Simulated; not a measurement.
# GaB6Na, r2SCAN: a self-consistent calculation at fixed positions

Program: an electronic-structure code (development build), plane waves with its own PAW datasets. The cell is a known structure type with other elements put in, at an estimated volume. It was generated, and needn't be a real material.

## Input

Lengths are in Å, energies in eV and positions fractional. Keys for the starting density, mixing and convergence are left out.

```yaml
crystal:
  lattice:
    - [0.0, 3.655366, 3.655366]
    - [3.655366, 0.0, 3.655366]
    - [3.655366, 3.655366, 0.0]
  atoms:
    - { symbol: Ga, position: [0.0, 0.0, 0.0] }
    - { symbol: B, position: [0.783, 0.217, 0.217] }
    - { symbol: B, position: [0.217, 0.783, 0.217] }
    - { symbol: B, position: [0.217, 0.783, 0.783] }
    - { symbol: B, position: [0.783, 0.217, 0.783] }
    - { symbol: B, position: [0.217, 0.217, 0.783] }
    - { symbol: B, position: [0.783, 0.783, 0.217] }
    - { symbol: Na, position: [0.5, 0.5, 0.5] }
kpoints:
  mp_grid: { grid: [4, 4, 4], shift: [0.0, 0.0, 0.0] }
magnetization:
  spin_polarized: false
scf:
  occupations: { method: fermi_dirac, width: 0.0363 }
  lower_state_search: "off"
hamiltonian:
  pseudopotentials: { kind: paw }
  xc: r2scan
basis:
  ecutwfc: 500
```

## Result

- Free energy: -6178.7511 eV per cell, -772.3439 eV per atom (its zero depends on the PAW datasets)
- Energy extrapolated to zero smearing: -6178.7336 eV per cell
- Valence electrons: 40
- k-points at the start of the run: 8
- Spin: not polarised

Electrons near each atom are the smooth valence density's integral over a sphere (radii in Å: Ga 1.40, B 1.15, Na 1.40). The spheres may overlap, only waves up to 11 Å⁻¹ are summed, and the values aren't ionic charges.

| Atom | Electrons |
|---|---|
| Ga 1 | 16.12 |
| B 2 | 3.02 |
| B 3 | 3.02 |
| B 4 | 3.02 |
| B 5 | 3.02 |
| B 6 | 3.02 |
| B 7 | 3.02 |
| Na 8 | 9.56 |

Long-wave Fourier components of the smooth valence density, as its integral over the cell times exp(-iG·r), in electrons:

| h k l | d, Å | Re | Im |
|---|---|---|---|
| 0 1 0 | 4.221 | 5.44 | 0.00 |
| 1 0 0 | 4.221 | 5.44 | 0.00 |
| 1 1 1 | 4.221 | 5.44 | 0.00 |
| 0 0 1 | 4.221 | 5.44 | 0.00 |
| 1 1 0 | 3.655 | 20.8 | 0.00 |
| 0 1 1 | 3.655 | 20.8 | 0.00 |
| 1 0 1 | 3.655 | 20.8 | 0.00 |
| 1 -1 0 | 2.585 | 13.0 | 0.00 |
| 0 1 -1 | 2.585 | 13.0 | 0.00 |
| 1 0 -1 | 2.585 | 13.0 | 0.00 |
| 1 2 1 | 2.585 | 13.0 | 0.00 |
| 2 1 1 | 2.585 | 13.0 | 0.00 |
| 1 1 2 | 2.585 | 13.0 | 0.00 |
| 0 2 1 | 2.204 | 1.55 | 0.00 |

This state isn't known to be the ground state.
